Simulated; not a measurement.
# As2Zn2PbO8, a composed functional: a self-consistent calculation at fixed positions

Program: an electronic-structure code (development build), plane waves with its own PAW datasets. The cell is a known structure type with other elements put in, then strained and with its atoms displaced. It was generated, and needn't be a real material.

## Input

Lengths are in Å, energies in eV and positions fractional. Keys for the starting density, mixing and convergence are left out.

```yaml
crystal:
  lattice:
    - [5.248651, 0.003241, -0.007104]
    - [0.396687, 6.916891, 0.006411]
    - [-2.063521, -1.773557, 4.757631]
  atoms:
    - { symbol: As, position: [0.852335, 0.262907, 0.119714] }
    - { symbol: As, position: [0.127354, 0.702425, 0.848526] }
    - { symbol: Zn, position: [0.207393, 0.180207, 0.708988] }
    - { symbol: Zn, position: [0.782697, 0.815312, 0.268734] }
    - { symbol: Pb, position: [0.522425, 0.512344, 0.515163] }
    - { symbol: O, position: [0.633559, 0.158498, 0.809051] }
    - { symbol: O, position: [0.321289, 0.851433, 0.205798] }
    - { symbol: O, position: [0.171092, 0.33683, 0.127549] }
    - { symbol: O, position: [0.82564, 0.678355, 0.895604] }
    - { symbol: O, position: [0.733517, 0.500534, 0.278905] }
    - { symbol: O, position: [0.249659, 0.48342, 0.698178] }
    - { symbol: O, position: [0.921944, 0.114794, 0.338147] }
    - { symbol: O, position: [0.06675, 0.877544, 0.645184] }
kpoints:
  mp_grid: { grid: [4, 3, 4], shift: [0.0, 0.0, 0.5] }
magnetization:
  spin_polarized: false
scf:
  occupations: { method: fermi_dirac }
  lower_state_search: "off"
hamiltonian:
  pseudopotentials: { kind: paw }
  xc: { exchange: { rpbe: 0.32, slater: 0.68 }, correlation: pbe }
basis:
  ecutwfc: 420
```

## Result

- Free energy: -32117.2413 eV per cell, -2470.5570 eV per atom (its zero depends on the PAW datasets)
- Energy extrapolated to zero smearing: -32117.2390 eV per cell
- Valence electrons: 116
- k-points at the start of the run: 24
- Spin: not polarised

Electrons near each atom are the smooth valence density's integral over a sphere (radii in Å: As 1.40, Zn 1.40, Pb 1.40, O 0.95). The spheres may overlap, only waves up to 11 Å⁻¹ are summed, and the values aren't ionic charges.

| Atom | Electrons |
|---|---|
| As 1 | 16.55 |
| As 2 | 16.05 |
| Zn 3 | 11.40 |
| Zn 4 | 11.41 |
| Pb 5 | 12.46 |
| O 6 | 5.81 |
| O 7 | 5.56 |
| O 8 | 5.69 |
| O 9 | 5.80 |
| O 10 | 5.78 |
| O 11 | 5.81 |
| O 12 | 5.72 |
| O 13 | 5.64 |

Long-wave Fourier components of the smooth valence density, as its integral over the cell times exp(-iG·r), in electrons:

| h k l | d, Å | Re | Im |
|---|---|---|---|
| 0 1 0 | 6.484 | -9.74 | 0.20 |
| 1 0 0 | 4.843 | 18.4 | 2.10 |
| 0 0 1 | 4.757 | 4.50 | 0.98 |
| 0 1 -1 | 4.693 | 5.44 | 1.22 |
| 1 0 -1 | 4.316 | -15.9 | 2.76 |
| 1 1 -1 | 4.077 | 13.9 | 4.63 |
| 1 -1 0 | 4.044 | 8.62 | -0.79 |
| 1 1 0 | 3.734 | 10.9 | 1.11 |
| 0 1 1 | 3.323 | -1.24 | -3.92 |
| 0 2 -1 | 3.259 | -49.3 | -0.93 |
| 1 -1 -1 | 3.248 | -37.9 | 1.80 |
| 0 2 0 | 3.242 | -20.4 | -4.02 |
| 1 2 -1 | 2.959 | 10.8 | -2.41 |
| 1 -1 1 | 2.937 | -9.25 | 0.05 |

This state isn't known to be the ground state.
